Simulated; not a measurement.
# B2Sc3S8Na, r2SCAN: a self-consistent calculation at fixed positions

Program: an electronic-structure code (development build), plane waves with its own PAW datasets. The cell is a known structure type with other elements put in, then strained and with its atoms displaced. It was generated, and needn't be a real material.

## Input

Lengths are in Å, energies in eV and positions fractional. Keys for the starting density, mixing and convergence are left out.

```yaml
crystal:
  lattice:
    - [3.682539, 6.275289, 0.022428]
    - [-3.652492, 6.257941, -0.002164]
    - [0.019697, 0.009371, 5.803703]
  atoms:
    - { symbol: B, position: [0.656204, 0.682594, 0.424266] }
    - { symbol: B, position: [0.329197, 0.33034, 0.598457] }
    - { symbol: Sc, position: [0.515178, 0.482094, 0.001545] }
    - { symbol: Sc, position: [0.022096, 0.485165, 0.02965] }
    - { symbol: Sc, position: [0.470768, 0.99802, 0.017556] }
    - { symbol: S, position: [0.656088, 0.678418, 0.765651] }
    - { symbol: S, position: [0.313558, 0.335603, 0.233057] }
    - { symbol: S, position: [0.361448, 0.827958, 0.270481] }
    - { symbol: S, position: [0.808818, 0.373061, 0.229491] }
    - { symbol: S, position: [0.796814, 0.828337, 0.232791] }
    - { symbol: S, position: [0.164514, 0.169112, 0.731077] }
    - { symbol: S, position: [0.192842, 0.639424, 0.791482] }
    - { symbol: S, position: [0.660085, 0.182413, 0.768193] }
    - { symbol: Na, position: [0.996972, 0.999375, 0.510092] }
kpoints:
  mp_grid: { grid: [3, 3, 3], shift: [0.0, 0.5, 0.0] }
magnetization:
  spin_polarized: false
scf:
  occupations: { method: fermi_dirac }
  lower_state_search: "off"
hamiltonian:
  pseudopotentials: { kind: paw }
  xc: r2scan
basis:
  ecutwfc: 500
```

## Result

- Free energy: -15486.3253 eV per cell, -1106.1661 eV per atom (its zero depends on the PAW datasets)
- Energy extrapolated to zero smearing: -15486.3252 eV per cell
- Valence electrons: 96
- k-points at the start of the run: 14
- Spin: not polarised

Electrons near each atom are the smooth valence density's integral over a sphere (radii in Å: B 1.15, Sc 1.40, S 1.32, Na 1.40). The spheres may overlap, only waves up to 11 Å⁻¹ are summed, and the values aren't ionic charges.

| Atom | Electrons |
|---|---|
| B 1 | 2.57 |
| B 2 | 2.29 |
| Sc 3 | 9.96 |
| Sc 4 | 9.94 |
| Sc 5 | 9.85 |
| S 6 | 5.52 |
| S 7 | 5.62 |
| S 8 | 5.52 |
| S 9 | 5.52 |
| S 10 | 5.47 |
| S 11 | 5.37 |
| S 12 | 5.43 |
| S 13 | 5.38 |
| Na 14 | 8.44 |

Long-wave Fourier components of the smooth valence density, as its integral over the cell times exp(-iG·r), in electrons:

| h k l | d, Å | Re | Im |
|---|---|---|---|
| 1 0 0 | 6.344 | -6.60 | -1.56 |
| 0 1 0 | 6.317 | -5.43 | -1.27 |
| 1 1 0 | 6.266 | -5.87 | -2.83 |
| 0 0 1 | 5.804 | 17.9 | -2.04 |
| 1 0 1 | 4.298 | -11.3 | -0.46 |
| 0 1 -1 | 4.283 | -18.4 | -2.78 |
| 1 0 -1 | 4.266 | -16.3 | -1.36 |
| 0 1 1 | 4.265 | -12.6 | -0.05 |
| 1 1 1 | 4.265 | -16.1 | 5.73 |
| 1 1 -1 | 4.251 | -10.3 | -3.80 |
| 1 -1 0 | 3.667 | 3.39 | 1.11 |
| 2 1 0 | 3.638 | 2.85 | 5.23 |
| 1 2 0 | 3.623 | 3.28 | -3.29 |
| 2 0 0 | 3.172 | 11.5 | -1.83 |

This state isn't known to be the ground state.
